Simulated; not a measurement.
# I4, PBE: a self-consistent calculation at fixed positions

Program: an electronic-structure code (development build), plane waves with its own PAW datasets. The cell is a known structure type with other elements put in, then strained and with its atoms displaced. It was generated, and needn't be a real material.

## Input

Lengths are in Å, energies in eV and positions fractional. Keys for the starting density, mixing and convergence are left out.

```yaml
crystal:
  lattice:
    - [3.61679, 2.416895, 0.054866]
    - [3.711301, -2.555817, -0.121696]
    - [0.088472, -0.343569, -9.335368]
  atoms:
    - { symbol: I, position: [0.15793, 0.851434, 0.891617] }
    - { symbol: I, position: [0.376644, 0.651308, 0.397984] }
    - { symbol: I, position: [0.824396, 0.12109, 0.082887] }
    - { symbol: I, position: [0.63861, 0.30471, 0.568458] }
kpoints:
  mp_grid: { grid: [5, 4, 2], shift: [0.0, 0.0, 0.5] }
magnetization:
  spin_polarized: false
scf:
  occupations: { method: fermi_dirac }
  lower_state_search: "off"
hamiltonian:
  pseudopotentials: { kind: paw }
  xc: pbe
basis:
  ecutwfc: 420
```

## Result

- Free energy: -30046.8572 eV per cell, -7511.7143 eV per atom (its zero depends on the PAW datasets)
- Energy extrapolated to zero smearing: -30046.8572 eV per cell
- Valence electrons: 68
- k-points at the start of the run: 20
- Spin: not polarised

Electrons near each atom are the smooth valence density's integral over a sphere (radii in Å: I 1.40). The spheres may overlap, only waves up to 11 Å⁻¹ are summed, and the values aren't ionic charges.

| Atom | Electrons |
|---|---|
| I 1 | 15.20 |
| I 2 | 15.56 |
| I 3 | 15.20 |
| I 4 | 15.56 |

Long-wave Fourier components of the smooth valence density, as its integral over the cell times exp(-iG·r), in electrons:

| h k l | d, Å | Re | Im |
|---|---|---|---|
| 0 0 1 | 9.316 | -1.03 | -0.78 |
| 0 0 2 | 4.658 | 22.0 | 4.21 |
| 0 1 0 | 4.179 | 5.03 | -0.18 |
| 1 0 0 | 4.038 | -4.44 | 1.50 |
| 0 1 1 | 3.917 | 23.1 | 5.52 |
| 1 0 -1 | 3.773 | 20.7 | -3.44 |
| 0 1 -1 | 3.717 | 21.4 | 0.10 |
| 1 1 0 | 3.662 | 44.9 | 5.25 |
| 1 0 1 | 3.640 | 25.7 | 3.11 |
| 1 1 1 | 3.427 | -1.10 | 0.33 |
| 1 1 -1 | 3.389 | -0.09 | 1.18 |
| 0 1 2 | 3.225 | -29.7 | -9.72 |
| 1 0 -2 | 3.128 | -32.8 | 6.56 |
| 0 0 3 | 3.105 | -3.95 | -0.91 |

This state isn't known to be the ground state.
